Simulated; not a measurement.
# C2H4Cl2F2, a composed functional: a self-consistent calculation at fixed positions

Program: an electronic-structure code (development build), plane waves with its own PAW datasets. The cell is strained, with displaced atoms. It was generated, and needn't be a real material.

## Input

Lengths are in Å, energies in eV and positions fractional. Keys for the starting density, mixing and convergence are left out.

```yaml
crystal:
  lattice:
    - [6.735802, -0.00815, 0.074516]
    - [-0.004995, 4.30389, 0.00687]
    - [-1.508637, 0.009788, 4.694033]
  atoms:
    - { symbol: C, position: [0.206476, 0.850193, 0.358959] }
    - { symbol: C, position: [0.796821, 0.37182, 0.645452] }
    - { symbol: H, position: [0.149065, 0.602095, 0.30058] }
    - { symbol: H, position: [0.85191, 0.125925, 0.712761] }
    - { symbol: H, position: [0.26721, 0.896486, 0.581439] }
    - { symbol: H, position: [0.729012, 0.399088, 0.410003] }
    - { symbol: Cl, position: [0.359633, 0.993337, 0.165572] }
    - { symbol: Cl, position: [0.628158, 0.509498, 0.833702] }
    - { symbol: F, position: [0.01221, 0.040194, 0.265982] }
    - { symbol: F, position: [0.984928, 0.560635, 0.742971] }
kpoints:
  mp_grid: { grid: [3, 4, 4], shift: [0.0, 0.0, 0.0] }
magnetization:
  spin_polarized: false
scf:
  occupations: { method: fermi_dirac }
  lower_state_search: "off"
hamiltonian:
  pseudopotentials: { kind: paw }
  xc: { exchange: slater, correlation: pbe }
basis:
  ecutwfc: 420
```

## Result

- Free energy: -4156.0998 eV per cell, -415.6100 eV per atom (its zero depends on the PAW datasets)
- Energy extrapolated to zero smearing: -4156.0998 eV per cell
- Valence electrons: 40
- k-points at the start of the run: 26
- Spin: not polarised

Electrons near each atom are the smooth valence density's integral over a sphere (radii in Å: C 1.06, H 0.66, Cl 1.28, F 0.96). The spheres may overlap, only waves up to 11 Å⁻¹ are summed, and the values aren't ionic charges.

| Atom | Electrons |
|---|---|
| C 1 | 4.45 |
| C 2 | 4.40 |
| H 3 | 0.78 |
| H 4 | 0.79 |
| H 5 | 0.87 |
| H 6 | 0.81 |
| Cl 7 | 6.37 |
| Cl 8 | 6.30 |
| F 9 | 6.69 |
| F 10 | 6.71 |

Long-wave Fourier components of the smooth valence density, as its integral over the cell times exp(-iG·r), in electrons:

| h k l | d, Å | Re | Im |
|---|---|---|---|
| 1 0 0 | 6.436 | 8.06 | -0.20 |
| 0 0 1 | 4.710 | -1.29 | 0.06 |
| 1 0 -1 | 4.484 | 7.11 | 0.21 |
| 0 1 0 | 4.304 | -0.12 | 1.44 |
| 1 -1 0 | 3.580 | -4.65 | -11.0 |
| 1 1 0 | 3.575 | 5.39 | -10.2 |
| 1 0 1 | 3.358 | -14.3 | -0.08 |
| 2 0 0 | 3.218 | 4.44 | 0.17 |
| 0 1 1 | 3.183 | -0.40 | -17.7 |
| 0 1 -1 | 3.172 | 0.12 | 17.7 |
| 2 0 -1 | 3.121 | 1.04 | -0.44 |
| 1 -1 -1 | 3.111 | 0.65 | 5.78 |
| 1 1 -1 | 3.099 | -1.17 | 6.33 |
| 1 1 1 | 2.650 | -4.55 | -6.67 |

This state isn't known to be the ground state.
